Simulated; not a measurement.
# Ir4As4Se4, revPBE: a self-consistent calculation at fixed positions

Program: an electronic-structure code (development build), plane waves with its own PAW datasets. The cell is a known structure type with other elements put in, at an estimated volume. It was generated, and needn't be a real material.

## Input

Lengths are in Å, energies in eV and positions fractional. Keys for the starting density, mixing and convergence are left out.

```yaml
crystal:
  lattice:
    - [5.894032, 0.0, 0.0]
    - [0.0, 5.894032, 0.0]
    - [0.0, 0.0, 5.894032]
  atoms:
    - { symbol: Ir, position: [0.9944, 0.9944, 0.9944] }
    - { symbol: Ir, position: [0.5056, 0.0056, 0.4944] }
    - { symbol: Ir, position: [0.4944, 0.5056, 0.0056] }
    - { symbol: Ir, position: [0.0056, 0.4944, 0.5056] }
    - { symbol: As, position: [0.6182, 0.6182, 0.6182] }
    - { symbol: As, position: [0.8818, 0.3818, 0.1182] }
    - { symbol: As, position: [0.1182, 0.8818, 0.3818] }
    - { symbol: As, position: [0.3818, 0.1182, 0.8818] }
    - { symbol: Se, position: [0.3849, 0.3849, 0.3849] }
    - { symbol: Se, position: [0.1151, 0.6151, 0.8849] }
    - { symbol: Se, position: [0.8849, 0.1151, 0.6151] }
    - { symbol: Se, position: [0.6151, 0.8849, 0.1151] }
kpoints:
  mp_grid: { grid: [3, 3, 3], shift: [0.0, 0.0, 0.0] }
magnetization:
  spin_polarized: false
scf:
  occupations: { method: fermi_dirac }
  lower_state_search: "off"
hamiltonian:
  pseudopotentials: { kind: paw }
  xc: revpbe
basis:
  ecutwfc: 420
```

## Result

- Free energy: -89119.0700 eV per cell, -7426.5892 eV per atom (its zero depends on the PAW datasets)
- Energy extrapolated to zero smearing: -89119.0698 eV per cell
- Valence electrons: 192
- k-points at the start of the run: 4
- Spin: not polarised

Electrons near each atom are the smooth valence density's integral over a sphere (radii in Å: Ir 1.40, As 1.40, Se 1.40). The spheres may overlap, only waves up to 11 Å⁻¹ are summed, and the values aren't ionic charges.

| Atom | Electrons |
|---|---|
| Ir 1 | 16.30 |
| Ir 2 | 16.30 |
| Ir 3 | 16.30 |
| Ir 4 | 16.30 |
| As 5 | 14.33 |
| As 6 | 14.33 |
| As 7 | 14.33 |
| As 8 | 14.33 |
| Se 9 | 15.44 |
| Se 10 | 15.44 |
| Se 11 | 15.44 |
| Se 12 | 15.44 |

Long-wave Fourier components of the smooth valence density, as the integral over the cell of the density times exp(-iG·r), in electrons:

| h k l | d, Å | Re | Im |
|---|---|---|---|
| 0 1 1 | 4.168 | 0.00 | 3.40 |
| 0 1 -1 | 4.168 | 0.00 | 3.40 |
| 1 0 1 | 4.168 | 0.00 | 3.40 |
| 1 0 -1 | 4.168 | 0.00 | -3.40 |
| 1 1 0 | 4.168 | 0.00 | 3.40 |
| 1 -1 0 | 4.168 | 0.00 | 3.40 |
| 1 1 1 | 3.403 | 7.57 | 0.17 |
| 1 1 -1 | 3.403 | 7.57 | -0.17 |
| 1 -1 1 | 3.403 | 7.57 | -0.17 |
| 1 -1 -1 | 3.403 | 7.57 | 0.17 |
| 0 0 2 | 2.947 | 47.9 | 0.00 |
| 0 2 0 | 2.947 | 47.9 | 0.00 |
| 2 0 0 | 2.947 | 47.9 | 0.00 |
| 0 1 2 | 2.636 | 0.00 | -0.28 |

This state isn't known to be the ground state.
